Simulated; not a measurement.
# RbHgF3, PBE: a self-consistent calculation at fixed positions

Program: an electronic-structure code (development build), plane waves with its own PAW datasets. The cell is strained, with displaced atoms. It was generated, and needn't be a real material.

## Input

Lengths are in Å, energies in eV and positions fractional. Keys for the starting density, mixing and convergence are left out.

```yaml
crystal:
  lattice:
    - [4.561923, -0.002721, 0.067211]
    - [-0.002721, 4.445489, -0.188429]
    - [0.067211, -0.188429, 4.430602]
  atoms:
    - { symbol: Rb, position: [0.010917, 0.97985, 0.980726] }
    - { symbol: Hg, position: [0.526066, 0.51495, 0.515152] }
    - { symbol: F, position: [0.986024, 0.513862, 0.49352] }
    - { symbol: F, position: [0.535729, 0.987661, 0.468961] }
    - { symbol: F, position: [0.492986, 0.521206, 0.020191] }
kpoints:
  mp_grid: { grid: [4, 4, 4], shift: [0.0, 0.5, 0.0] }
magnetization:
  spin_polarized: false
scf:
  occupations: { method: methfessel_paxton, width: 0.0306 }
  lower_state_search: "off"
hamiltonian:
  pseudopotentials: { kind: paw }
  xc: pbe
basis:
  ecutwfc: 420
```

## Result

- Free energy: -19506.9155 eV per cell, -3901.3831 eV per atom (its zero depends on the PAW datasets)
- Energy extrapolated to zero smearing: -19506.9155 eV per cell
- Valence electrons: 50
- k-points at the start of the run: 32
- Spin: not polarised

Electrons near each atom are the smooth valence density's integral over a sphere (radii in Å: Rb 1.40, Hg 1.40, F 0.96). The spheres may overlap, only waves up to 11 Å⁻¹ are summed, and the values aren't ionic charges.

| Atom | Electrons |
|---|---|
| Rb 1 | 7.45 |
| Hg 2 | 18.57 |
| F 3 | 6.69 |
| F 4 | 6.68 |
| F 5 | 6.68 |

Long-wave Fourier components of the smooth valence density, as the integral over the cell of the density times exp(-iG·r), in electrons:

| h k l | d, Å | Re | Im |
|---|---|---|---|
| 1 0 0 | 4.560 | -15.8 | 3.86 |
| 0 1 0 | 4.434 | -16.0 | 4.13 |
| 0 0 1 | 4.417 | -15.9 | -0.08 |
| 0 1 -1 | 3.271 | 12.2 | 0.05 |
| 1 0 1 | 3.221 | 11.6 | -3.57 |
| 1 1 0 | 3.180 | 11.4 | -2.71 |
| 1 -1 0 | 3.178 | 12.0 | -0.07 |
| 1 0 -1 | 3.127 | 11.1 | -5.21 |
| 0 1 1 | 3.004 | 11.2 | -1.65 |
| 1 -1 1 | 2.686 | 7.68 | 2.43 |
| 1 1 -1 | 2.631 | 7.40 | -0.18 |
| 1 1 1 | 2.533 | 7.83 | 3.65 |
| 1 -1 -1 | 2.485 | 6.23 | -1.47 |
| 2 0 0 | 2.280 | 24.6 | -4.18 |

This state isn't known to be the ground state.
